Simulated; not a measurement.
# Al2H6, a composed functional: a self-consistent calculation at fixed positions

Program: an electronic-structure code (development build), plane waves with its own PAW datasets. The cell matches entry 1523717 of the Crystallography Open Database, at 0.993 times its volume per atom.

## Input

Lengths are in Å, energies in eV and positions fractional. Keys for the starting density, mixing and convergence are left out.

```yaml
crystal:
  lattice:
    - [4.217255, 0.0, 0.0]
    - [-2.108627, 3.65225, 0.0]
    - [-2.108627, 1.217417, 3.739359]
  atoms:
    - { symbol: Al, position: [0.0, 0.0, 0.0] }
    - { symbol: Al, position: [0.5, 0.5, 0.5] }
    - { symbol: H, position: [0.88, 0.75, 0.75] }
    - { symbol: H, position: [0.25, 0.38, 0.75] }
    - { symbol: H, position: [0.62, 0.12, 0.75] }
    - { symbol: H, position: [0.12, 0.25, 0.25] }
    - { symbol: H, position: [0.75, 0.62, 0.25] }
    - { symbol: H, position: [0.38, 0.88, 0.25] }
kpoints:
  mp_grid: { grid: [5, 5, 5], shift: [0.0, 0.0, 0.0] }
magnetization:
  spin_polarized: false
scf:
  occupations: { method: fermi_dirac }
  lower_state_search: "off"
hamiltonian:
  pseudopotentials: { kind: paw }
  xc:
    exchange: { pbe: { weight: 1.0, kappa: 0.888, mu: 0.2708 } }
    correlation: pbesol
basis:
  ecutwfc: 420
```

## Result

- Free energy: -1192.2430 eV per cell, -149.0304 eV per atom (its zero depends on the PAW datasets)
- Energy extrapolated to zero smearing: -1192.2430 eV per cell
- Valence electrons: 12
- k-points at the start of the run: 19
- Spin: not polarised

Electrons near each atom are the smooth valence density's integral over a sphere (radii in Å: Al 1.40, H 0.66). The spheres may overlap, only waves up to 11 Å⁻¹ are summed, and the values aren't ionic charges.

| Atom | Electrons |
|---|---|
| Al 1 | 2.89 |
| Al 2 | 2.89 |
| H 3 | 0.81 |
| H 4 | 0.81 |
| H 5 | 0.81 |
| H 6 | 0.81 |
| H 7 | 0.81 |
| H 8 | 0.81 |

Long-wave Fourier components of the smooth valence density, as its integral over the cell times exp(-iG·r), in electrons:

| h k l | d, Å | Re | Im |
|---|---|---|---|
| 1 0 -1 | 3.061 | 1.65 | 0.00 |
| 0 1 1 | 3.061 | 1.65 | 0.00 |
| 1 -1 0 | 3.061 | 1.65 | 0.00 |
| 1 -1 -2 | 2.224 | -0.53 | 0.00 |
| 1 0 1 | 2.224 | -0.53 | 0.00 |
| 0 1 -1 | 2.224 | -0.53 | 0.00 |
| 2 -1 -1 | 2.109 | -1.74 | 0.00 |
| 1 1 0 | 2.109 | -1.74 | 0.00 |
| 1 -2 -1 | 2.109 | -1.74 | 0.00 |
| 0 0 2 | 1.870 | -3.23 | 0.00 |
| 2 -1 0 | 1.837 | 2.36 | 0.00 |
| 2 -1 -2 | 1.837 | -2.36 | 0.00 |
| 1 1 1 | 1.837 | -2.36 | 0.00 |
| 1 1 -1 | 1.837 | 2.36 | 0.00 |

This state isn't known to be the ground state.
